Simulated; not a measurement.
# F8Zn4, PBE: a self-consistent calculation at fixed positions

Program: an electronic-structure code (development build), plane waves with its own PAW datasets. The cell is a known structure type with other elements put in, then strained and with its atoms displaced. It was generated, and needn't be a real material.

## Input

Lengths are in Å, energies in eV and positions fractional. Keys for the starting density, mixing and convergence are left out.

```yaml
crystal:
  lattice:
    - [8.154454, 0.017883, 0.089631]
    - [0.009769, 4.532261, -0.000199]
    - [0.046816, -0.000191, 4.305958]
  atoms:
    - { symbol: F, position: [0.982797, 0.252399, 0.952588] }
    - { symbol: F, position: [0.009723, 0.715395, 0.431642] }
    - { symbol: F, position: [0.512573, 0.764774, 0.452077] }
    - { symbol: F, position: [0.490651, 0.252829, 0.923438] }
    - { symbol: F, position: [0.11885, 0.440794, 0.5829] }
    - { symbol: F, position: [0.876876, 0.577312, 0.091266] }
    - { symbol: F, position: [0.382184, 0.911957, 0.051492] }
    - { symbol: F, position: [0.606103, 0.043391, 0.599257] }
    - { symbol: Zn, position: [0.159436, 0.099645, 0.247343] }
    - { symbol: Zn, position: [0.850473, 0.89935, 0.774114] }
    - { symbol: Zn, position: [0.352431, 0.593352, 0.787467] }
    - { symbol: Zn, position: [0.646741, 0.37288, 0.287767] }
kpoints:
  mp_grid: { grid: [3, 4, 4], shift: [0.5, 0.0, 0.0] }
magnetization:
  spin_polarized: false
scf:
  occupations: { method: fermi_dirac }
  lower_state_search: "off"
hamiltonian:
  pseudopotentials: { kind: paw }
  xc: pbe
basis:
  ecutwfc: 420
```

## Result

- Free energy: -19731.2404 eV per cell, -1644.2700 eV per atom (its zero depends on the PAW datasets)
- Energy extrapolated to zero smearing: -19731.2129 eV per cell
- Valence electrons: 104
- k-points at the start of the run: 26
- Spin: not polarised

Electrons near each atom are the smooth valence density's integral over a sphere (radii in Å: F 0.96, Zn 1.40). The spheres may overlap, only waves up to 11 Å⁻¹ are summed, and the values aren't ionic charges.

| Atom | Electrons |
|---|---|
| F 1 | 6.69 |
| F 2 | 6.69 |
| F 3 | 6.72 |
| F 4 | 6.71 |
| F 5 | 6.67 |
| F 6 | 6.68 |
| F 7 | 6.71 |
| F 8 | 6.71 |
| Zn 9 | 10.91 |
| Zn 10 | 11.05 |
| Zn 11 | 11.41 |
| Zn 12 | 10.95 |

Long-wave Fourier components of the smooth valence density, as its integral over the cell times exp(-iG·r), in electrons:

| h k l | d, Å | Re | Im |
|---|---|---|---|
| 1 0 0 | 8.153 | -1.35 | -0.23 |
| 0 1 0 | 4.532 | -0.20 | 0.54 |
| 0 0 1 | 4.305 | 2.25 | 1.56 |
| 2 0 0 | 4.077 | 14.9 | 1.01 |
| 1 1 0 | 3.969 | -0.61 | 1.58 |
| 1 -1 0 | 3.954 | -1.12 | 0.57 |
| 1 0 1 | 3.842 | 1.01 | -4.83 |
| 1 0 -1 | 3.773 | 0.94 | 0.70 |
| 0 1 -1 | 3.122 | 9.84 | -10.1 |
| 0 1 1 | 3.121 | -6.16 | -8.61 |
| 2 1 0 | 3.037 | -26.3 | -0.43 |
| 2 -1 0 | 3.024 | 24.1 | -1.54 |
| 2 0 1 | 2.993 | -23.1 | 28.6 |
| 1 1 1 | 2.933 | -23.5 | -9.98 |

This state isn't known to be the ground state.
